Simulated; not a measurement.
# O8Se4, PBE: a self-consistent calculation at fixed positions

Program: an electronic-structure code (development build), plane waves with its own PAW datasets. The cell is strained, with displaced atoms. It was generated, and needn't be a real material.

## Input

Lengths are in Å, energies in eV and positions fractional. Keys for the starting density, mixing and convergence are left out.

```yaml
crystal:
  lattice:
    - [5.017091, 0.108149, 0.009779]
    - [0.095318, 4.490493, 0.029123]
    - [0.014519, 0.049062, 7.96268]
  atoms:
    - { symbol: O, position: [0.257798, 0.159565, 0.841127] }
    - { symbol: O, position: [0.747376, 0.846552, 0.331649] }
    - { symbol: O, position: [0.763767, 0.165294, 0.846499] }
    - { symbol: O, position: [0.238059, 0.847042, 0.345954] }
    - { symbol: O, position: [0.500101, 0.609028, 0.958626] }
    - { symbol: O, position: [0.486321, 0.395325, 0.460606] }
    - { symbol: O, position: [0.993099, 0.74219, 0.673053] }
    - { symbol: O, position: [0.995515, 0.252392, 0.162967] }
    - { symbol: Se, position: [0.496945, 0.234521, 0.011378] }
    - { symbol: Se, position: [0.507814, 0.745662, 0.500222] }
    - { symbol: Se, position: [0.995639, 0.120103, 0.375561] }
    - { symbol: Se, position: [0.998636, 0.877005, 0.874905] }
kpoints:
  mp_grid: { grid: [4, 4, 3], shift: [0.0, 0.0, 0.5] }
magnetization:
  spin_polarized: false
scf:
  occupations: { method: fermi_dirac }
  lower_state_search: "off"
hamiltonian:
  pseudopotentials: { kind: paw }
  xc: pbe
basis:
  ecutwfc: 420
```

## Result

- Free energy: -26403.1646 eV per cell, -2200.2637 eV per atom (its zero depends on the PAW datasets)
- Energy extrapolated to zero smearing: -26403.1646 eV per cell
- Valence electrons: 112
- k-points at the start of the run: 26
- Spin: not polarised

Electrons near each atom are the smooth valence density's integral over a sphere (radii in Å: O 0.95, Se 1.40). The spheres may overlap, only waves up to 11 Å⁻¹ are summed, and the values aren't ionic charges.

| Atom | Electrons |
|---|---|
| O 1 | 5.66 |
| O 2 | 5.69 |
| O 3 | 5.75 |
| O 4 | 5.79 |
| O 5 | 5.63 |
| O 6 | 5.76 |
| O 7 | 5.64 |
| O 8 | 5.59 |
| Se 9 | 15.69 |
| Se 10 | 16.15 |
| Se 11 | 16.09 |
| Se 12 | 16.10 |

Long-wave Fourier components of the smooth valence density, as its integral over the cell times exp(-iG·r), in electrons:

| h k l | d, Å | Re | Im |
|---|---|---|---|
| 0 0 1 | 7.962 | 0.59 | -0.90 |
| 1 0 0 | 5.014 | 0.62 | 0.80 |
| 0 1 0 | 4.487 | 22.2 | 0.03 |
| 1 0 1 | 4.249 | 0.56 | 0.80 |
| 1 0 -1 | 4.236 | -0.12 | -1.00 |
| 0 0 2 | 3.981 | 19.7 | 37.0 |
| 0 1 1 | 3.930 | -7.64 | -21.1 |
| 0 1 -1 | 3.888 | 10.4 | -19.3 |
| 1 1 0 | 3.417 | 22.0 | 0.50 |
| 1 -1 0 | 3.275 | 23.2 | 0.35 |
| 1 1 1 | 3.154 | -16.7 | 21.6 |
| 1 1 -1 | 3.127 | 14.4 | 22.2 |
| 1 0 2 | 3.123 | -33.8 | 11.0 |
| 1 0 -2 | 3.113 | -34.3 | -12.2 |

This state isn't known to be the ground state.
